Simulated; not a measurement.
# Pd2Si2Tm, PBE: a self-consistent calculation at fixed positions

Program: an electronic-structure code (development build), plane waves with its own PAW datasets. The cell is a known structure type with other elements put in, at an estimated volume. It was generated, and needn't be a real material.

## Input

Lengths are in Å, energies in eV and positions fractional. Keys for the starting density, mixing and convergence are left out.

```yaml
crystal:
  lattice:
    - [0.0, 4.10917353, 0.0]
    - [4.10917353, 0.0, 0.0]
    - [2.05458727, 2.05458727, -4.86337752]
  atoms:
    - { symbol: Pd, position: [0.75, 0.25, 0.5], spin: 1.0 }
    - { symbol: Pd, position: [0.25, 0.75, 0.5], spin: 1.0 }
    - { symbol: Si, position: [0.39, 0.39, 0.22] }
    - { symbol: Si, position: [0.61, 0.61, 0.78] }
    - { symbol: Tm, position: [0.0, 0.0, 0.0], spin: 2.0 }
kpoints:
  mp_grid: { grid: [5, 5, 4], shift: [0.0, 0.0, 0.0] }
magnetization:
  spin_polarized: true
scf:
  occupations: { method: methfessel_paxton, width: 0.0841 }
hamiltonian:
  pseudopotentials: { kind: paw }
  xc: pbe
basis:
  ecutwfc: 420
```

## Result

- Free energy: -28132.9367 eV per cell, -5626.5873 eV per atom (its zero depends on the PAW datasets)
- Energy extrapolated to zero smearing: -28132.9366 eV per cell
- Valence electrons: 67
- k-points at the start of the run: 51 (the crystal's symmetry wasn't imposed)
- Spin: collinear
- Total spin moment of the cell: about 1.5 μB

Electrons near each atom are the smooth valence density's integral over a sphere (radii in Å: Pd 1.40, Si 1.40, Tm 1.40). The spheres may overlap, only waves up to 11 Å⁻¹ are summed, and the values aren't ionic charges. The spin moments are the program's own, from other spheres that don't overlap.

| Atom | Electrons | Spin moment, μB |
|---|---|---|
| Pd 1 | 17.58 | 0.01 |
| Pd 2 | 17.58 | 0.01 |
| Si 3 | 3.89 | 0.00 |
| Si 4 | 3.89 | 0.00 |
| Tm 5 | 20.83 | 1.46 |

Long-wave Fourier components of the smooth valence density, as its integral over the cell times exp(-iG·r), in electrons:

| h k l | d, Å | Re | Im |
|---|---|---|---|
| 0 0 1 | 4.863 | -9.81 | 0.00 |
| 0 1 1 | 3.785 | 14.8 | 0.00 |
| 1 0 1 | 3.785 | 14.8 | 0.00 |
| 0 1 0 | 3.785 | 14.8 | 0.00 |
| 1 0 0 | 3.785 | 14.8 | 0.00 |
| 1 -1 0 | 2.906 | -5.31 | 0.00 |
| 1 1 1 | 2.906 | -5.31 | 0.00 |
| 0 1 2 | 2.545 | 14.6 | 0.00 |
| 1 0 2 | 2.545 | 14.6 | 0.00 |
| 0 1 -1 | 2.545 | 14.6 | 0.00 |
| 1 0 -1 | 2.545 | 14.6 | 0.00 |
| 1 1 2 | 2.494 | 33.8 | 0.00 |
| 1 -1 1 | 2.494 | 33.8 | 0.00 |
| 1 -1 -1 | 2.494 | 33.8 | 0.00 |

This state isn't known to be the ground state. An open f shell has many self-consistent states, and a run often ends in a higher one.
